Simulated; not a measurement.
# Mg2B8Os6, PBE: a self-consistent calculation at fixed positions

Program: an electronic-structure code (development build), plane waves with its own PAW datasets. The cell is disordered. It was generated, and needn't be a real material.

## Input

Lengths are in Å, energies in eV and positions fractional. Keys for the starting density, mixing and convergence are left out.

```yaml
crystal:
  lattice:
    - [5.975923, -0.56178, -0.534977]
    - [-0.317207, 5.139857, 0.5033]
    - [-0.356891, 0.91281, 6.261091]
  atoms:
    - { symbol: Mg, position: [0.250371, 0.609803, 0.404042] }
    - { symbol: Mg, position: [0.411597, 0.306418, 0.116241] }
    - { symbol: B, position: [0.937843, 0.421593, 0.087432] }
    - { symbol: B, position: [0.526094, 0.937739, 0.337184] }
    - { symbol: B, position: [0.597879, 0.644023, 0.254661] }
    - { symbol: B, position: [0.446216, 0.920501, 0.035069] }
    - { symbol: B, position: [0.657617, 0.175878, 0.872802] }
    - { symbol: B, position: [0.143725, 0.881874, 0.758114] }
    - { symbol: Os, position: [0.45867, 0.691833, 0.778078] }
    - { symbol: Os, position: [0.781128, 0.284199, 0.401311] }
    - { symbol: B, position: [0.746841, 0.994158, 0.157152] }
    - { symbol: B, position: [0.787203, 0.535458, 0.807631] }
    - { symbol: Os, position: [0.074807, 0.934086, 0.077673] }
    - { symbol: Os, position: [0.377704, 0.150074, 0.533691] }
    - { symbol: Os, position: [0.069382, 0.341469, 0.74692] }
    - { symbol: Os, position: [0.893374, 0.770353, 0.485195] }
kpoints:
  mp_grid: { grid: [3, 4, 3], shift: [0.5, 0.0, 0.0] }
magnetization:
  spin_polarized: false
scf:
  occupations: { method: fermi_dirac }
  lower_state_search: "off"
hamiltonian:
  pseudopotentials: { kind: paw }
  xc: pbe
basis:
  ecutwfc: 420
```

## Result

- Free energy: -73390.4882 eV per cell, -4586.9055 eV per atom (its zero depends on the PAW datasets)
- Energy extrapolated to zero smearing: -73390.3195 eV per cell
- Valence electrons: 140
- k-points at the start of the run: 19
- Spin: not polarised

Electrons near each atom are the smooth valence density's integral over a sphere (radii in Å: Mg 1.40, B 1.15, Os 1.40). The spheres may overlap, only waves up to 11 Å⁻¹ are summed, and the values aren't ionic charges.

| Atom | Electrons |
|---|---|
| Mg 1 | 9.83 |
| Mg 2 | 9.80 |
| B 3 | 2.58 |
| B 4 | 3.25 |
| B 5 | 3.05 |
| B 6 | 3.11 |
| B 7 | 2.74 |
| B 8 | 2.92 |
| Os 9 | 14.96 |
| Os 10 | 15.10 |
| B 11 | 3.32 |
| B 12 | 3.01 |
| Os 13 | 14.98 |
| Os 14 | 14.98 |
| Os 15 | 14.95 |
| Os 16 | 15.14 |

Long-wave Fourier components of the smooth valence density, as its integral over the cell times exp(-iG·r), in electrons:

| h k l | d, Å | Re | Im |
|---|---|---|---|
| 0 0 1 | 6.101 | -17.6 | 1.49 |
| 1 0 0 | 5.901 | 3.55 | -9.91 |
| 0 1 0 | 4.977 | 0.41 | -3.57 |
| 1 0 -1 | 4.529 | -10.0 | -6.83 |
| 0 1 1 | 4.362 | 3.22 | -6.54 |
| 1 -1 0 | 4.073 | 0.98 | -4.70 |
| 1 0 1 | 4.003 | 7.98 | -8.54 |
| 1 -1 -1 | 3.904 | 28.9 | 3.75 |
| 1 1 0 | 3.583 | 2.90 | 2.00 |
| 0 1 -1 | 3.494 | 8.48 | 8.72 |
| 1 1 1 | 3.212 | 29.1 | -20.7 |
| 0 0 2 | 3.051 | 8.04 | 2.12 |
| 1 -1 1 | 3.034 | -4.80 | 3.13 |
| 1 1 -1 | 2.980 | -6.76 | 3.70 |

This state isn't known to be the ground state.
